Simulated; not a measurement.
# Li4Te2Be5Au, PBE: a self-consistent calculation at fixed positions

Program: an electronic-structure code (development build), plane waves with its own PAW datasets. The cell is a stack of two films. It was generated, and needn't be a real material.

## Input

Lengths are in Å, energies in eV and positions fractional. Keys for the starting density, mixing and convergence are left out.

```yaml
crystal:
  lattice:
    - [4.409505, -0.025292, 0.002477]
    - [2.226656, -3.820648, -0.044631]
    - [0.006556, 0.140203, 11.520476]
  atoms:
    - { symbol: Li, position: [0.819202, 0.905025, 0.2535] }
    - { symbol: Li, position: [0.140102, 0.243967, 0.589208] }
    - { symbol: Li, position: [0.134033, 0.234215, 0.084982] }
    - { symbol: Li, position: [0.487951, 0.55382, 0.423629] }
    - { symbol: Te, position: [0.474895, 0.563234, 0.171607] }
    - { symbol: Te, position: [0.803989, 0.915486, 0.512609] }
    - { symbol: Be, position: [0.024753, 0.224334, 0.824515] }
    - { symbol: Be, position: [0.020027, 0.729738, 0.826772] }
    - { symbol: Be, position: [0.180438, 0.393003, 0.95782] }
    - { symbol: Be, position: [0.50165, 0.233202, 0.826615] }
    - { symbol: Au, position: [0.512628, 0.729796, 0.921375] }
    - { symbol: Be, position: [0.527155, 0.717366, 0.721601] }
kpoints:
  mp_grid: { grid: [5, 5, 2], shift: [0.0, 0.5, 0.5] }
magnetization:
  spin_polarized: false
scf:
  occupations: { method: fermi_dirac }
  lower_state_search: "off"
hamiltonian:
  pseudopotentials: { kind: paw }
  xc: pbe
basis:
  ecutwfc: 420
```

## Result

- Free energy: -28392.6281 eV per cell, -2366.0523 eV per atom (its zero depends on the PAW datasets)
- Energy extrapolated to zero smearing: -28392.6009 eV per cell
- Valence electrons: 73
- k-points at the start of the run: 25
- Spin: not polarised

Electrons near each atom are the smooth valence density's integral over a sphere (radii in Å: Li 1.40, Te 1.40, Be 1.31, Au 1.40). The spheres may overlap, only waves up to 11 Å⁻¹ are summed, and the values aren't ionic charges.

| Atom | Electrons |
|---|---|
| Li 1 | 2.72 |
| Li 2 | 2.80 |
| Li 3 | 3.11 |
| Li 4 | 2.70 |
| Te 5 | 14.23 |
| Te 6 | 14.22 |
| Be 7 | 2.27 |
| Be 8 | 2.21 |
| Be 9 | 2.32 |
| Be 10 | 2.26 |
| Au 11 | 18.09 |
| Be 12 | 1.64 |

Long-wave Fourier components of the smooth valence density, as its integral over the cell times exp(-iG·r), in electrons:

| h k l | d, Å | Re | Im |
|---|---|---|---|
| 0 0 1 | 11.518 | 9.56 | -0.46 |
| 0 0 2 | 5.759 | 13.6 | 1.89 |
| 0 0 3 | 3.839 | -22.9 | 17.2 |
| 1 1 0 | 3.835 | 7.23 | -6.29 |
| 0 1 0 | 3.807 | -3.07 | 20.7 |
| 1 0 0 | 3.797 | -19.1 | 7.51 |
| 1 1 -1 | 3.651 | 0.38 | -12.5 |
| 0 1 -1 | 3.641 | -13.2 | -1.21 |
| 1 1 1 | 3.627 | 10.1 | -32.8 |
| 1 0 1 | 3.620 | -18.4 | -7.22 |
| 1 0 -1 | 3.592 | -17.0 | -14.5 |
| 0 1 1 | 3.589 | -15.6 | 14.1 |
| 0 1 -2 | 3.212 | 19.1 | 3.51 |
| 1 1 -2 | 3.208 | -14.2 | 5.07 |

This state isn't known to be the ground state.
